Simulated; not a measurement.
# Er2Ni2Si6B, PBE: a self-consistent calculation at fixed positions

Program: an electronic-structure code (development build), plane waves with its own PAW datasets. The cell is a crystal's, with a point defect. It was generated, and needn't be a real material.

## Input

Lengths are in Å, energies in eV and positions fractional. Keys for the starting density, mixing and convergence are left out.

```yaml
crystal:
  lattice:
    - [3.950129, -0.012958, 0.005322]
    - [2.009731, -10.549222, -0.001625]
    - [-0.005343, -0.001609, -3.955428]
  atoms:
    - { symbol: Er, position: [0.329342, 0.336402, 0.498993] }
    - { symbol: Er, position: [0.670176, 0.662176, 0.498943] }
    - { symbol: Ni, position: [0.100782, 0.777595, 0.002993] }
    - { symbol: Ni, position: [0.896992, 0.220345, 0.001046] }
    - { symbol: Si, position: [0.071142, 0.891573, 0.503806] }
    - { symbol: Si, position: [0.952214, 0.109341, 0.492685] }
    - { symbol: Si, position: [0.21632, 0.565742, 0.996199] }
    - { symbol: Si, position: [0.790296, 0.435187, 0.00676] }
    - { symbol: Si, position: [0.447059, 0.112096, 0.011854] }
    - { symbol: Si, position: [0.553945, 0.889079, 0.008372] }
    - { symbol: B, position: [0.660475, 0.973979, 0.59252] }
kpoints:
  mp_grid: { grid: [5, 2, 5], shift: [0.0, 0.5, 0.5] }
magnetization:
  spin_polarized: false
scf:
  occupations: { method: fermi_dirac }
  lower_state_search: "off"
hamiltonian:
  pseudopotentials: { kind: paw }
  xc: pbe
basis:
  ecutwfc: 420
```

## Result

- Free energy: -39825.7394 eV per cell, -3620.5218 eV per atom (its zero depends on the PAW datasets)
- Energy extrapolated to zero smearing: -39825.1725 eV per cell
- Valence electrons: 107
- k-points at the start of the run: 25
- Spin: not polarised

Electrons near each atom are the smooth valence density's integral over a sphere (radii in Å: Er 1.40, Ni 1.38, Si 1.40, B 1.15). The spheres may overlap, only waves up to 11 Å⁻¹ are summed, and the values aren't ionic charges.

| Atom | Electrons |
|---|---|
| Er 1 | 20.08 |
| Er 2 | 20.07 |
| Ni 3 | 18.25 |
| Ni 4 | 18.28 |
| Si 5 | 4.12 |
| Si 6 | 3.75 |
| Si 7 | 3.61 |
| Si 8 | 3.58 |
| Si 9 | 3.63 |
| Si 10 | 3.84 |
| B 11 | 3.26 |

Long-wave Fourier components of the smooth valence density, as its integral over the cell times exp(-iG·r), in electrons:

| h k l | d, Å | Re | Im |
|---|---|---|---|
| 0 1 0 | 10.543 | -8.44 | 0.39 |
| 0 2 0 | 5.271 | -39.9 | 0.20 |
| 0 0 1 | 3.955 | -1.16 | 0.15 |
| 1 1 0 | 3.887 | 4.87 | 1.40 |
| 1 0 0 | 3.878 | 8.08 | 1.54 |
| 0 1 1 | 3.704 | 17.5 | 0.75 |
| 0 1 -1 | 3.702 | 17.8 | -1.03 |
| 0 3 0 | 3.514 | 14.3 | 1.05 |
| 1 2 0 | 3.453 | 13.0 | 1.05 |
| 1 -1 0 | 3.434 | 16.1 | 1.42 |
| 0 2 1 | 3.165 | -12.3 | 0.52 |
| 0 2 -1 | 3.163 | -11.8 | -1.85 |
| 1 3 0 | 2.892 | -39.5 | -0.26 |
| 1 -2 0 | 2.873 | -40.0 | 1.58 |

This state isn't known to be the ground state.
